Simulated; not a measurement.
# BiCl4, r2SCAN: a self-consistent calculation at fixed positions

Program: an electronic-structure code (development build), plane waves with its own PAW datasets. The system is an isolated atom, molecule or cluster in a periodic box.

## Input

Lengths are in Å, energies in eV and positions fractional. Keys for the starting density, mixing and convergence are left out.

```yaml
crystal:
  lattice:
    - [13.386165, 0.0, 0.0]
    - [0.0, 13.910833, 0.0]
    - [0.0, 0.0, 11.176338]
  atoms:
    - { symbol: Bi, position: [0.497879295, 0.501193294, 0.494972262] }
    - { symbol: Cl, position: [0.332567444, 0.531633121, 0.601676088] }
    - { symbol: Cl, position: [0.467840645, 0.32002417, 0.52022125] }
    - { symbol: Cl, position: [0.667432556, 0.468287873, 0.398323912] }
    - { symbol: Cl, position: [0.533776959, 0.67997583, 0.479739974] }
kpoints:
  mp_grid: { grid: [1, 1, 1], shift: [0.0, 0.0, 0.0] }
magnetization:
  spin_polarized: true
scf:
  occupations: { method: fermi_dirac, width: 0.0855 }
hamiltonian:
  pseudopotentials: { kind: paw }
  xc: r2scan
basis:
  ecutwfc: 500
```

## Result

- Free energy: -16747.3265 eV per cell, -3349.4653 eV per atom (its zero depends on the PAW datasets)
- Energy extrapolated to zero smearing: -16747.3148 eV per cell
- Valence electrons: 43
- k-points at the start of the run: 1
- Spin: collinear
- Total spin moment of the cell: about 1.0 μB

Electrons near each atom are the smooth valence density's integral over a sphere (radii in Å: Bi 1.40, Cl 1.28). The spheres may overlap, only waves up to 11 Å⁻¹ are summed, and the values aren't ionic charges. The spin moments are the program's own, from other spheres that don't overlap.

| Atom | Electrons | Spin moment, μB |
|---|---|---|
| Bi 1 | 12.56 | 0.08 |
| Cl 2 | 6.11 | 0.18 |
| Cl 3 | 6.11 | 0.19 |
| Cl 4 | 6.11 | 0.18 |
| Cl 5 | 6.12 | 0.17 |

Long-wave Fourier components of the smooth valence density, as its integral over the cell times exp(-iG·r), in electrons:

| h k l | d, Å | Re | Im |
|---|---|---|---|
| 0 1 0 | 13.911 | -33.3 | 0.09 |
| 1 0 0 | 13.386 | -34.2 | -0.11 |
| 0 0 1 | 11.176 | -38.0 | -0.43 |
| 1 1 0 | 9.646 | 25.2 | 0.07 |
| 1 -1 0 | 9.646 | 25.6 | 0.22 |
| 0 1 1 | 8.713 | 29.0 | 0.33 |
| 0 1 -1 | 8.713 | 29.1 | -0.50 |
| 1 0 1 | 8.579 | 38.2 | 0.53 |
| 1 0 -1 | 8.579 | 23.9 | -0.30 |
| 1 1 1 | 7.302 | -29.6 | -0.46 |
| 1 1 -1 | 7.302 | -15.1 | 0.32 |
| 1 -1 1 | 7.302 | -29.4 | -0.63 |
| 1 -1 -1 | 7.302 | -17.5 | 0.19 |
| 0 2 0 | 6.955 | 16.0 | -0.18 |

This state isn't known to be the ground state.
